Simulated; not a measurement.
# IrRb2F6, r2SCAN: a self-consistent calculation at fixed positions

Program: an electronic-structure code (development build), plane waves with its own PAW datasets. The cell is a slab in vacuum. It was generated, and needn't be a real material.

## Input

Lengths are in Å, energies in eV and positions fractional. Keys for the starting density, mixing and convergence are left out.

```yaml
crystal:
  lattice:
    - [4.591995, 0.0, 0.0]
    - [0.184579, -5.814225, 0.0]
    - [0.0, 0.0, 20.21511435]
  atoms:
    - { symbol: Ir, position: [0.54234, 0.260244, 0.4973184] }
    - { symbol: Rb, position: [0.202342, 0.75542, 0.42047746] }
    - { symbol: Rb, position: [0.818517, 0.776933, 0.57952254] }
    - { symbol: F, position: [0.303319, 0.487003, 0.53798388] }
    - { symbol: F, position: [0.284717, 0.253104, 0.42417696] }
    - { symbol: F, position: [0.302897, 0.030832, 0.53525886] }
    - { symbol: F, position: [0.761974, 0.274816, 0.57815611] }
    - { symbol: F, position: [0.741008, 0.022115, 0.46381732] }
    - { symbol: F, position: [0.722931, 0.497628, 0.46005934] }
kpoints:
  mp_grid: { grid: [4, 3, 1], shift: [0.0, 0.0, 0.0] }
magnetization:
  spin_polarized: false
scf:
  occupations: { method: fermi_dirac, width: 0.0165 }
  lower_state_search: "off"
hamiltonian:
  pseudopotentials: { kind: paw }
  xc: r2scan
efield:
  axis: 3
  dipole_correction: true
basis:
  ecutwfc: 500
```

## Result

- Free energy: -23365.3665 eV per cell, -2596.1518 eV per atom (its zero depends on the PAW datasets)
- Energy extrapolated to zero smearing: -23365.3552 eV per cell
- Valence electrons: 77
- k-points at the start of the run: 7
- Spin: not polarised

Electrons near each atom are the smooth valence density's integral over a sphere (radii in Å: Ir 1.40, Rb 1.40, F 0.96). The spheres may overlap, only waves up to 11 Å⁻¹ are summed, and the values aren't ionic charges.

| Atom | Electrons |
|---|---|
| Ir 1 | 17.45 |
| Rb 2 | 7.47 |
| Rb 3 | 7.46 |
| F 4 | 6.79 |
| F 5 | 6.78 |
| F 6 | 6.78 |
| F 7 | 6.76 |
| F 8 | 6.88 |
| F 9 | 6.85 |

Long-wave Fourier components of the smooth valence density, as its integral over the cell times exp(-iG·r), in electrons:

| h k l | d, Å | Re | Im |
|---|---|---|---|
| 0 0 1 | 20.215 | -71.7 | -0.29 |
| 0 0 2 | 10.108 | 57.5 | 0.60 |
| 0 0 3 | 6.738 | -38.2 | -0.94 |
| 0 1 0 | 5.814 | -0.87 | -16.7 |
| 0 1 1 | 5.588 | 0.87 | 16.7 |
| 0 1 -1 | 5.588 | 0.78 | 16.6 |
| 0 0 4 | 5.054 | 18.7 | 1.26 |
| 0 1 2 | 5.040 | -0.71 | -16.3 |
| 0 1 -2 | 5.040 | -0.67 | -16.2 |
| 1 0 0 | 4.590 | -14.6 | 3.76 |
| 1 0 1 | 4.476 | 9.25 | -2.84 |
| 1 0 -1 | 4.476 | 20.3 | -4.49 |
| 0 1 3 | 4.402 | 0.33 | 15.3 |
| 0 1 -3 | 4.402 | 0.55 | 15.1 |

This state isn't known to be the ground state.
